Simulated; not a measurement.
# Pb2Fe2O6, PBE: a self-consistent calculation at fixed positions

Program: an electronic-structure code (development build), plane waves with its own PAW datasets. The cell is a known structure type with other elements put in, then strained and with its atoms displaced. It was generated, and needn't be a real material.

## Input

Lengths are in Å, energies in eV and positions fractional. Keys for the starting density, mixing and convergence are left out.

```yaml
crystal:
  lattice:
    - [5.647584, 0.083424, -0.042341]
    - [-2.751545, 4.707169, 0.003424]
    - [-2.834833, 1.524249, 4.651868]
  atoms:
    - { symbol: Pb, position: [0.031729, 0.025248, 0.989931] }
    - { symbol: Pb, position: [0.495533, 0.479581, 0.517659] }
    - { symbol: Fe, position: [0.227108, 0.787089, 0.660377] }
    - { symbol: Fe, position: [0.703983, 0.266817, 0.153899] }
    - { symbol: O, position: [0.412051, 0.086908, 0.834174] }
    - { symbol: O, position: [0.92755, 0.467395, 0.85714] }
    - { symbol: O, position: [0.545778, 0.604793, 0.860069] }
    - { symbol: O, position: [0.46134, 0.111065, 0.368387] }
    - { symbol: O, position: [0.011713, 0.570939, 0.339253] }
    - { symbol: O, position: [0.899645, 0.963673, 0.37154] }
kpoints:
  mp_grid: { grid: [4, 4, 4], shift: [0.5, 0.5, 0.0] }
magnetization:
  spin_polarized: false
scf:
  occupations: { method: fermi_dirac }
  lower_state_search: "off"
hamiltonian:
  pseudopotentials: { kind: paw }
  xc: pbe
basis:
  ecutwfc: 420
```

## Result

- Free energy: -36171.6874 eV per cell, -3617.1687 eV per atom (its zero depends on the PAW datasets)
- Energy extrapolated to zero smearing: -36171.5344 eV per cell
- Valence electrons: 96
- k-points at the start of the run: 32
- Spin: not polarised

Electrons near each atom are the smooth valence density's integral over a sphere (radii in Å: Pb 1.40, Fe 1.40, O 0.95). The spheres may overlap, only waves up to 11 Å⁻¹ are summed, and the values aren't ionic charges.

| Atom | Electrons |
|---|---|
| Pb 1 | 11.92 |
| Pb 2 | 12.14 |
| Fe 3 | 15.92 |
| Fe 4 | 16.20 |
| O 5 | 5.71 |
| O 6 | 5.58 |
| O 7 | 5.60 |
| O 8 | 5.60 |
| O 9 | 5.56 |
| O 10 | 5.55 |

Long-wave Fourier components of the smooth valence density, as its integral over the cell times exp(-iG·r), in electrons:

| h k l | d, Å | Re | Im |
|---|---|---|---|
| 0 0 1 | 4.636 | -0.23 | 2.66 |
| 1 0 0 | 4.612 | -2.48 | -0.20 |
| 1 -1 -1 | 4.542 | -0.59 | -1.26 |
| 0 1 0 | 4.503 | 1.19 | -3.64 |
| 1 0 -1 | 4.047 | -10.6 | 15.6 |
| 1 -1 0 | 3.928 | -10.6 | -18.7 |
| 0 1 1 | 3.908 | -10.8 | -16.4 |
| 1 -1 -2 | 2.826 | 26.3 | -9.05 |
| 2 -1 -1 | 2.823 | 26.8 | -0.32 |
| 1 0 1 | 2.817 | 25.4 | 7.71 |
| 0 1 -1 | 2.815 | 22.7 | -9.79 |
| 1 1 0 | 2.796 | 25.0 | 0.76 |
| 1 -2 -1 | 2.726 | 25.3 | -0.84 |
| 1 0 -2 | 2.439 | 2.24 | -3.02 |

This state isn't known to be the ground state.
